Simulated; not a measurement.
# SrAs4Rh6, PBE: a self-consistent calculation at fixed positions

Program: an electronic-structure code (development build), plane waves with its own PAW datasets. The cell is disordered. It was generated, and needn't be a real material.

## Input

Lengths are in Å, energies in eV and positions fractional. Keys for the starting density, mixing and convergence are left out.

```yaml
crystal:
  lattice:
    - [5.557929, -1.089928, -1.045987]
    - [-1.316093, 5.877844, -0.228027]
    - [-0.542352, 0.187649, 6.117581]
  atoms:
    - { symbol: Sr, position: [0.488094, 0.264772, 0.76603] }
    - { symbol: As, position: [0.798687, 0.886354, 0.454438] }
    - { symbol: As, position: [0.977926, 0.526281, 0.11584] }
    - { symbol: As, position: [0.388251, 0.667505, 0.558566] }
    - { symbol: Rh, position: [0.112361, 0.732376, 0.788664] }
    - { symbol: Rh, position: [0.134888, 0.188435, 0.299214] }
    - { symbol: Rh, position: [0.383407, 0.921508, 0.235145] }
    - { symbol: As, position: [0.579842, 0.794034, 0.950632] }
    - { symbol: Rh, position: [0.875408, 0.328523, 0.515808] }
    - { symbol: Rh, position: [0.569506, 0.485607, 0.221022] }
    - { symbol: Rh, position: [0.972917, 0.084698, 0.85735] }
kpoints:
  mp_grid: { grid: [4, 3, 3], shift: [0.5, 0.0, 0.0] }
magnetization:
  spin_polarized: false
scf:
  occupations: { method: fermi_dirac, width: 0.0282 }
  lower_state_search: "off"
hamiltonian:
  pseudopotentials: { kind: paw }
  xc: pbe
basis:
  ecutwfc: 420
```

## Result

- Free energy: -61385.9944 eV per cell, -5580.5449 eV per atom (its zero depends on the PAW datasets)
- Energy extrapolated to zero smearing: -61385.9811 eV per cell
- Valence electrons: 172
- k-points at the start of the run: 18
- Spin: not polarised

Electrons near each atom are the smooth valence density's integral over a sphere (radii in Å: Sr 1.40, As 1.40, Rh 1.40). The spheres may overlap, only waves up to 11 Å⁻¹ are summed, and the values aren't ionic charges.

| Atom | Electrons |
|---|---|
| Sr 1 | 8.26 |
| As 2 | 14.41 |
| As 3 | 14.14 |
| As 4 | 14.36 |
| Rh 5 | 16.41 |
| Rh 6 | 16.35 |
| Rh 7 | 16.34 |
| As 8 | 14.39 |
| Rh 9 | 16.34 |
| Rh 10 | 16.38 |
| Rh 11 | 16.32 |

Long-wave Fourier components of the smooth valence density, as its integral over the cell times exp(-iG·r), in electrons:

| h k l | d, Å | Re | Im |
|---|---|---|---|
| 0 0 1 | 5.880 | -4.14 | -12.1 |
| 0 1 0 | 5.523 | 1.32 | 13.2 |
| 1 0 0 | 5.079 | 9.33 | 0.26 |
| 1 -1 0 | 4.822 | -0.79 | 18.1 |
| 1 0 -1 | 4.552 | 0.02 | -16.9 |
| 0 1 -1 | 4.258 | 11.8 | 2.31 |
| 1 -1 -1 | 4.116 | 6.02 | -5.28 |
| 0 1 1 | 3.828 | -8.89 | 15.6 |
| 1 -1 1 | 3.434 | -5.90 | -17.9 |
| 1 0 1 | 3.388 | -2.07 | 7.83 |
| 1 1 0 | 3.161 | 9.86 | -25.9 |
| 1 1 -1 | 3.115 | 15.0 | -22.2 |
| 1 -2 0 | 2.977 | 23.2 | 28.9 |
| 1 0 -2 | 2.941 | 7.09 | 17.2 |

This state isn't known to be the ground state.
